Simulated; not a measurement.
# I6Si2, r2SCAN: a self-consistent calculation at fixed positions

Program: an electronic-structure code (development build), plane waves with its own PAW datasets. The cell is strained, with displaced atoms. It was generated, and needn't be a real material.

## Input

Lengths are in Å, energies in eV and positions fractional. Keys for the starting density, mixing and convergence are left out.

```yaml
crystal:
  lattice:
    - [7.471529, -0.055634, -0.146539]
    - [-3.783945, 6.216516, 0.178301]
    - [-3.903713, 2.216423, 7.61342]
  atoms:
    - { symbol: I, position: [0.421464, 0.253723, 0.270329] }
    - { symbol: I, position: [0.749008, 0.90789, 0.249092] }
    - { symbol: I, position: [0.086307, 0.576171, 0.275049] }
    - { symbol: I, position: [0.583475, 0.747441, 0.733876] }
    - { symbol: I, position: [0.243112, 0.069215, 0.739406] }
    - { symbol: I, position: [0.915455, 0.38058, 0.771043] }
    - { symbol: Si, position: [0.029047, 0.963364, 0.142857] }
    - { symbol: Si, position: [0.964937, 0.034878, 0.841234] }
kpoints:
  mp_grid: { grid: [3, 3, 3], shift: [0.5, 0.0, 0.0] }
magnetization:
  spin_polarized: false
scf:
  occupations: { method: methfessel_paxton, width: 0.2735 }
  lower_state_search: "off"
hamiltonian:
  pseudopotentials: { kind: paw }
  xc: r2scan
basis:
  ecutwfc: 500
```

## Result

- Free energy: -46448.8886 eV per cell, -5806.1111 eV per atom (its zero depends on the PAW datasets)
- Energy extrapolated to zero smearing: -46448.8886 eV per cell
- Valence electrons: 110
- k-points at the start of the run: 14
- Spin: not polarised

Electrons near each atom are the smooth valence density's integral over a sphere (radii in Å: I 1.40, Si 1.40). The spheres may overlap, only waves up to 11 Å⁻¹ are summed, and the values aren't ionic charges.

| Atom | Electrons |
|---|---|
| I 1 | 15.04 |
| I 2 | 15.09 |
| I 3 | 15.05 |
| I 4 | 15.06 |
| I 5 | 15.07 |
| I 6 | 15.10 |
| Si 7 | 3.22 |
| Si 8 | 3.37 |

Long-wave Fourier components of the smooth valence density, as its integral over the cell times exp(-iG·r), in electrons:

| h k l | d, Å | Re | Im |
|---|---|---|---|
| 0 0 1 | 7.498 | -1.13 | 0.16 |
| 1 -1 -1 | 6.271 | 5.38 | 1.99 |
| 1 0 0 | 6.087 | 5.57 | 0.35 |
| 0 1 0 | 5.914 | 6.43 | -1.35 |
| 1 0 -1 | 5.571 | 6.13 | 2.19 |
| 0 1 1 | 5.498 | 5.25 | 1.99 |
| 1 -1 0 | 5.465 | 5.06 | 3.21 |
| 1 -1 -2 | 4.346 | -3.39 | 4.87 |
| 1 0 1 | 4.176 | 3.81 | 3.90 |
| 0 1 -1 | 4.094 | -0.11 | -4.31 |
| 0 0 2 | 3.749 | -70.3 | 5.59 |
| 2 -1 -1 | 3.733 | -28.5 | 0.82 |
| 1 0 -2 | 3.700 | -1.73 | -5.60 |
| 0 1 2 | 3.697 | 3.20 | -6.06 |

This state isn't known to be the ground state.
